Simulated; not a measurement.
# In4Sb4B2Au, r2SCAN: a self-consistent calculation at fixed positions

Program: an electronic-structure code (development build), plane waves with its own PAW datasets. The cell is a stack of two films. It was generated, and needn't be a real material.

## Input

Lengths are in Å, energies in eV and positions fractional. Keys for the starting density, mixing and convergence are left out.

```yaml
crystal:
  lattice:
    - [3.672022, 0.03126, 0.057272]
    - [-1.043862, 3.701656, -0.070309]
    - [0.314291, -0.302405, 21.337631]
  atoms:
    - { symbol: In, position: [0.00412, 0.647858, 0.130525] }
    - { symbol: In, position: [0.308548, 0.301365, 0.343044] }
    - { symbol: In, position: [0.685348, 0.996536, 0.557398] }
    - { symbol: In, position: [0.003566, 0.649342, 0.767128] }
    - { symbol: Sb, position: [0.680431, 0.971554, 0.079329] }
    - { symbol: Sb, position: [0.013877, 0.646178, 0.289655] }
    - { symbol: Sb, position: [0.332188, 0.279925, 0.505774] }
    - { symbol: Sb, position: [0.672154, 0.986444, 0.716001] }
    - { symbol: B, position: [0.928095, 0.083931, 0.963072] }
    - { symbol: B, position: [0.931794, 0.070826, 0.893774] }
    - { symbol: Au, position: [0.423365, 0.572483, 0.929053] }
kpoints:
  mp_grid: { grid: [5, 5, 1], shift: [0.5, 0.5, 0.5] }
magnetization:
  spin_polarized: false
scf:
  occupations: { method: fermi_dirac, width: 0.0629 }
  lower_state_search: "off"
hamiltonian:
  pseudopotentials: { kind: paw }
  xc: r2scan
basis:
  ecutwfc: 500
```

## Result

- Free energy: -61905.5148 eV per cell, -5627.7741 eV per atom (its zero depends on the PAW datasets)
- Energy extrapolated to zero smearing: -61905.4775 eV per cell
- Valence electrons: 137
- k-points at the start of the run: 13
- Spin: not polarised

Electrons near each atom are the smooth valence density's integral over a sphere (radii in Å: In 1.40, Sb 1.40, B 1.15, Au 1.40). The spheres may overlap, only waves up to 11 Å⁻¹ are summed, and the values aren't ionic charges.

| Atom | Electrons |
|---|---|
| In 1 | 11.84 |
| In 2 | 11.79 |
| In 3 | 11.86 |
| In 4 | 11.74 |
| Sb 5 | 13.48 |
| Sb 6 | 13.45 |
| Sb 7 | 13.52 |
| Sb 8 | 13.44 |
| B 9 | 2.82 |
| B 10 | 2.78 |
| Au 11 | 17.75 |

Long-wave Fourier components of the smooth valence density, as its integral over the cell times exp(-iG·r), in electrons:

| h k l | d, Å | Re | Im |
|---|---|---|---|
| 0 0 1 | 21.323 | 4.63 | 1.41 |
| 0 0 2 | 10.662 | 2.64 | -0.36 |
| 0 0 3 | 7.108 | 2.98 | -2.09 |
| 0 0 4 | 5.331 | 11.1 | -16.6 |
| 0 0 5 | 4.265 | -51.4 | 45.0 |
| 0 1 0 | 3.709 | -1.30 | 11.1 |
| 0 1 -1 | 3.672 | -6.49 | 12.0 |
| 0 1 1 | 3.637 | -11.4 | 34.7 |
| 0 0 6 | 3.554 | -18.3 | 6.46 |
| 1 0 0 | 3.542 | -1.99 | 3.09 |
| 0 1 -2 | 3.535 | -0.20 | 8.65 |
| 1 0 1 | 3.506 | -8.75 | -4.99 |
| 1 0 -1 | 3.482 | 15.5 | 20.2 |
| 0 1 2 | 3.472 | 13.2 | -43.9 |

This state isn't known to be the ground state.
